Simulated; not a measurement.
# FeN, PBE +U with spin-orbit coupling: a self-consistent calculation at fixed positions

Program: an electronic-structure code (development build), plane waves with its own PAW datasets. The cell is a known structure type with other elements put in, at an estimated volume. It was generated, and needn't be a real material.

## Input

Lengths are in Å, energies in eV and positions fractional. Keys for the starting density, mixing and convergence are left out.

```yaml
crystal:
  lattice:
    - [0.0, 2.11200204, 2.11200204]
    - [2.11200204, 0.0, 2.11200204]
    - [2.11200204, 2.11200204, 0.0]
  atoms:
    - { symbol: Fe, position: [0.0, 0.0, 0.0] }
    - { symbol: "N", position: [0.5, 0.5, 0.5] }
kpoints:
  mp_grid: { grid: [7, 7, 7], shift: [0.0, 0.0, 0.0] }
magnetization:
  noncollinear: true
  spin_orbit: true
scf:
  occupations: { method: fermi_dirac, width: 0.0717 }
hamiltonian:
  pseudopotentials: { kind: paw_fr }
  xc: pbe
  hubbard:
    projectors: all-electron-ortho-atomic
    sites: [{ species: Fe, l: d, u_eff: 5.07 }]
basis:
  ecutwfc: 420
```

## Result

- Free energy: -4859.5808 eV per cell, -2429.7904 eV per atom (its zero depends on the PAW datasets)
- Energy extrapolated to zero smearing: -4859.5560 eV per cell
- Valence electrons: 21
- k-points at the start of the run: 20
- Spin: spinor wavefunctions, with every site's spin moment under 0.01 μB

Electrons near each atom are the smooth valence density's integral over a sphere (radii in Å: Fe 1.40, N 1.02). The spheres may overlap, only waves up to 11 Å⁻¹ are summed, and the values aren't ionic charges.

| Atom | Electrons |
|---|---|
| Fe 1 | 15.91 |
| N 2 | 4.79 |

Eigenvalues of the Hubbard occupation matrices (spin and orbital together):

- Fe 1 3d: 0.27 0.27 0.27 0.27 0.84 0.84 0.95 0.95 0.95 0.95

Long-wave Fourier components of the smooth valence density, as its integral over the cell times exp(-iG·r), in electrons:

| h k l | d, Å | Re | Im |
|---|---|---|---|
| 0 0 1 | 2.439 | 7.23 | 0.00 |
| 0 1 0 | 2.439 | 7.23 | 0.00 |
| 1 0 0 | 2.439 | 7.23 | 0.00 |
| 1 1 1 | 2.439 | 7.23 | 0.00 |
| 0 1 1 | 2.112 | 11.0 | 0.00 |
| 1 0 1 | 2.112 | 11.0 | 0.00 |
| 1 1 0 | 2.112 | 11.0 | 0.00 |
| 0 1 -1 | 1.493 | 6.94 | 0.00 |
| 1 0 -1 | 1.493 | 6.94 | 0.00 |
| 1 1 2 | 1.493 | 6.94 | 0.00 |
| 1 -1 0 | 1.493 | 6.94 | 0.00 |
| 1 2 1 | 1.493 | 6.94 | 0.00 |
| 2 1 1 | 1.493 | 6.94 | 0.00 |
| 0 1 2 | 1.274 | 3.90 | 0.00 |

A later search on this cell and these settings reached a state 956 meV per atom lower, so the state above isn't the ground state.
